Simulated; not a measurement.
# C, a composed functional: a self-consistent calculation at fixed positions

Program: an electronic-structure code (development build), plane waves with its own PAW datasets. The system is an isolated atom, molecule or cluster in a periodic box.

## Input

Lengths are in Å, energies in eV and positions fractional. Keys for the starting density, mixing and convergence are left out.

```yaml
crystal:
  lattice:
    - [9.747006, 0.0, 0.0]
    - [0.0, 10.144008, 0.0]
    - [0.0, 0.0, 10.039853]
  atoms:
    - { symbol: C, position: [0.5, 0.5, 0.5], spin: 1.4 }
  symmetry: { detect: false, time_reversal: true }
kpoints:
  mp_grid: { grid: [1, 1, 1], shift: [0, 0, 0] }
magnetization:
  spin_polarized: true
scf:
  occupations: { method: gaussian, width: 0.0158 }
hamiltonian:
  pseudopotentials: { kind: paw }
  xc: { exchange: pbe, correlation: pbe, exx: { coeff: 0.249 } }
basis:
  ecutwfc: 420
```

## Result

- Free energy: -243.3106 eV per cell, -243.3106 eV per atom (its zero depends on the PAW datasets)
- Valence electrons: 4
- k-points at the start of the run: 1
- Spin: collinear
- Total spin moment of the cell: about 2.0 μB

Electrons near each atom are the smooth valence density's integral over a sphere (radii in Å: C 1.06). The spheres may overlap, only waves up to 11 Å⁻¹ are summed, and the values aren't ionic charges. The spin moments are the program's own, from other spheres that don't overlap.

| Atom | Electrons | Spin moment, μB |
|---|---|---|
| C 1 | 2.90 | 2.00 |

Long-wave Fourier components of the smooth valence density, as its integral over the cell times exp(-iG·r), in electrons:

| h k l | d, Å | Re | Im |
|---|---|---|---|
| 0 1 0 | 10.144 | -3.78 | 0.00 |
| 0 0 1 | 10.040 | -3.77 | 0.00 |
| 1 0 0 | 9.747 | -3.72 | 0.00 |
| 0 1 1 | 7.136 | 3.50 | 0.00 |
| 0 1 -1 | 7.136 | 3.63 | 0.00 |
| 1 1 0 | 7.028 | 3.52 | 0.00 |
| 1 -1 0 | 7.028 | 3.52 | 0.00 |
| 1 0 1 | 6.993 | 3.51 | 0.00 |
| 1 0 -1 | 6.993 | 3.51 | 0.00 |
| 1 1 1 | 5.758 | -3.26 | 0.00 |
| 1 1 -1 | 5.758 | -3.39 | 0.00 |
| 1 -1 1 | 5.758 | -3.39 | 0.00 |
| 1 -1 -1 | 5.758 | -3.26 | 0.00 |
| 0 2 0 | 5.072 | 3.21 | 0.00 |

This state isn't known to be the ground state.
